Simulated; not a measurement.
# BeFe, a composed functional: a self-consistent calculation at fixed positions

Program: an electronic-structure code (development build), plane waves with its own PAW datasets. The cell is a known structure type with other elements put in, at an estimated volume. It was generated, and needn't be a real material.

## Input

Lengths are in Å, energies in eV and positions fractional. Keys for the starting density, mixing and convergence are left out.

```yaml
crystal:
  lattice:
    - [0.0, 2.23639911, 2.23639911]
    - [2.23639911, 0.0, 2.23639911]
    - [2.23639911, 2.23639911, 0.0]
  atoms:
    - { symbol: Be, position: [0.0, 0.0, 0.0], spin: 0.0 }
    - { symbol: Fe, position: [0.25, 0.25, 0.25], spin: 4.0 }
kpoints:
  mp_grid: { grid: [4, 4, 4], shift: [0, 0, 0] }
magnetization:
  spin_polarized: true
scf:
  occupations: { method: fermi_dirac, width: 0.1155 }
hamiltonian:
  pseudopotentials: { kind: paw }
  xc:
    exchange: hjs_pbesol
    correlation: pbesol
    exx: { coeff: 0.16, omega: 0.251 }
basis:
  ecutwfc: 420
```

## Result

The hybrid ran on the mesh above. Its free energy and density were then corrected to a 7×7×7 mesh, by adding the change that a PBEsol run showed between the two meshes.

- Free energy: -4541.1625 eV per cell, -2270.5813 eV per atom (its zero depends on the PAW datasets)
- Valence electrons: 18
- k-points at the start of the run: 8
- Spin: collinear
- Total spin moment of the cell: about 1.9 μB

Electrons near each atom are the smooth valence density's integral over a sphere (radii in Å: Be 1.31, Fe 1.40). The spheres may overlap, only waves up to 11 Å⁻¹ are summed, and the values aren't ionic charges. The spin moments are the program's own, from other spheres that don't overlap.

| Atom | Electrons | Spin moment, μB |
|---|---|---|
| Be 1 | 3.29 | -0.12 |
| Fe 2 | 15.98 | 1.98 |

Long-wave Fourier components of the smooth valence density, as its integral over the cell times exp(-iG·r), in electrons:

| h k l | d, Å | Re | Im |
|---|---|---|---|
| 0 0 1 | 2.582 | 0.41 | -10.4 |
| 0 1 0 | 2.582 | 0.41 | -10.4 |
| 1 0 0 | 2.582 | 0.41 | -10.4 |
| 1 1 1 | 2.582 | 0.41 | 10.4 |
| 0 1 1 | 2.236 | -9.09 | 0.00 |
| 1 0 1 | 2.236 | -9.09 | 0.00 |
| 1 1 0 | 2.236 | -9.09 | 0.00 |
| 0 1 -1 | 1.581 | 6.43 | 0.00 |
| 1 0 -1 | 1.581 | 6.43 | 0.00 |
| 1 1 2 | 1.581 | 6.43 | 0.00 |
| 1 2 1 | 1.581 | 6.43 | 0.00 |
| 1 -1 0 | 1.581 | 6.43 | 0.00 |
| 2 1 1 | 1.581 | 6.43 | 0.00 |
| 0 1 2 | 1.349 | -0.11 | 4.98 |

This state isn't known to be the ground state.
